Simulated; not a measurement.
# S4GeCdCu2, BLYP: a self-consistent calculation at fixed positions

Program: an electronic-structure code (development build), plane waves with its own PAW datasets. The cell is a known structure type with other elements put in, at an estimated volume. It was generated, and needn't be a real material.

## Input

Lengths are in Å, energies in eV and positions fractional. Keys for the starting density, mixing and convergence are left out.

```yaml
crystal:
  lattice:
    - [0.0, 5.552312, 0.0]
    - [5.552312, 0.0, 0.0]
    - [2.776156, 2.776156, -5.333601]
  atoms:
    - { symbol: S, position: [0.4, 0.4, 0.7358] }
    - { symbol: S, position: [0.6, 0.1358, 0.2642] }
    - { symbol: S, position: [0.8642, 0.8642, 0.7358] }
    - { symbol: S, position: [0.1358, 0.6, 0.2642] }
    - { symbol: Ge, position: [0.5, 0.5, 0.0] }
    - { symbol: Cd, position: [0.0, 0.0, 0.0] }
    - { symbol: Cu, position: [0.75, 0.25, 0.5] }
    - { symbol: Cu, position: [0.25, 0.75, 0.5] }
kpoints:
  mp_grid: { grid: [4, 4, 4], shift: [0.0, 0.0, 0.0] }
magnetization:
  spin_polarized: false
scf:
  occupations: { method: gaussian, width: 0.2344 }
  lower_state_search: "off"
hamiltonian:
  pseudopotentials: { kind: paw }
  xc: blyp
basis:
  ecutwfc: 420
```

## Result

- Free energy: -29473.5906 eV per cell, -3684.1988 eV per atom (its zero depends on the PAW datasets)
- Energy extrapolated to zero smearing: -29473.5868 eV per cell
- Valence electrons: 96
- k-points at the start of the run: 13
- Spin: not polarised

Electrons near each atom are the smooth valence density's integral over a sphere (radii in Å: S 1.32, Ge 1.40, Cd 1.40, Cu 1.40). The spheres may overlap, only waves up to 11 Å⁻¹ are summed, and the values aren't ionic charges.

| Atom | Electrons |
|---|---|
| S 1 | 5.43 |
| S 2 | 5.43 |
| S 3 | 5.43 |
| S 4 | 5.43 |
| Ge 5 | 13.11 |
| Cd 6 | 18.80 |
| Cu 7 | 18.67 |
| Cu 8 | 18.67 |

Long-wave Fourier components of the smooth valence density, as the integral over the cell of the density times exp(-iG·r), in electrons:

| h k l | d, Å | Re | Im |
|---|---|---|---|
| 0 0 1 | 5.334 | -6.88 | 0.00 |
| 0 1 0 | 4.925 | 3.78 | 0.00 |
| 0 1 1 | 4.925 | 3.78 | 0.00 |
| 1 0 0 | 4.925 | 3.78 | 0.00 |
| 1 0 1 | 4.925 | 3.78 | 0.00 |
| 1 1 1 | 3.926 | -5.68 | 0.00 |
| 1 -1 0 | 3.926 | -5.68 | 0.00 |
| 1 1 0 | 3.162 | 53.6 | 11.3 |
| 1 1 2 | 3.162 | 53.6 | -11.3 |
| 1 -1 1 | 3.162 | 53.6 | 11.3 |
| 1 -1 -1 | 3.162 | 53.6 | -11.3 |
| 0 1 2 | 2.994 | 4.88 | 0.00 |
| 0 1 -1 | 2.994 | 4.88 | 0.00 |
| 1 0 2 | 2.994 | 4.88 | 0.00 |

This state isn't known to be the ground state.
